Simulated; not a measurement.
# CaTe, RPBE: a self-consistent calculation at fixed positions

Program: an electronic-structure code (development build), plane waves with its own PAW datasets. The cell is a known structure type with other elements put in, then strained and with its atoms displaced. It was generated, and needn't be a real material.

## Input

Lengths are in Å, energies in eV and positions fractional. Keys for the starting density, mixing and convergence are left out.

```yaml
crystal:
  lattice:
    - [0.078557, 2.956635, 3.092981]
    - [3.073153, 0.029344, 3.142194]
    - [3.062076, 2.99477, 0.040422]
  atoms:
    - { symbol: Ca, position: [0.014993, 0.019554, 0.983214] }
    - { symbol: Te, position: [0.498371, 0.479561, 0.495204] }
kpoints:
  mp_grid: { grid: [5, 5, 5], shift: [0.5, 0.0, 0.0] }
magnetization:
  spin_polarized: false
scf:
  occupations: { method: fermi_dirac }
  lower_state_search: "off"
hamiltonian:
  pseudopotentials: { kind: paw }
  xc: rpbe
basis:
  ecutwfc: 420
```

## Result

- Free energy: -8812.8643 eV per cell, -4406.4321 eV per atom (its zero depends on the PAW datasets)
- Energy extrapolated to zero smearing: -8812.8643 eV per cell
- Valence electrons: 26
- k-points at the start of the run: 63
- Spin: not polarised

Electrons near each atom are the smooth valence density's integral over a sphere (radii in Å: Ca 1.40, Te 1.40). The spheres may overlap, only waves up to 11 Å⁻¹ are summed, and the values aren't ionic charges.

| Atom | Electrons |
|---|---|
| Ca 1 | 8.54 |
| Te 2 | 14.35 |

Long-wave Fourier components of the smooth valence density, as the integral over the cell of the density times exp(-iG·r), in electrons:

| h k l | d, Å | Re | Im |
|---|---|---|---|
| 1 1 1 | 3.552 | -4.35 | -2.55 |
| 0 1 0 | 3.505 | -4.37 | -2.16 |
| 0 0 1 | 3.492 | -4.43 | 0.34 |
| 1 0 0 | 3.432 | -4.36 | -0.70 |
| 1 1 0 | 3.096 | 15.3 | 0.11 |
| 0 1 1 | 3.027 | 15.1 | 1.41 |
| 1 0 1 | 2.961 | 14.9 | 0.44 |
| 1 2 1 | 2.197 | 10.4 | 1.02 |
| 0 1 -1 | 2.143 | 10.3 | -0.26 |
| 1 1 2 | 2.141 | 10.3 | 1.26 |
| 2 1 1 | 2.136 | 10.2 | 0.35 |
| 1 0 -1 | 2.133 | 10.3 | -0.91 |
| 1 -1 0 | 2.093 | 10.1 | -0.63 |
| 2 2 1 | 1.873 | -2.05 | -2.69 |

This state isn't known to be the ground state.
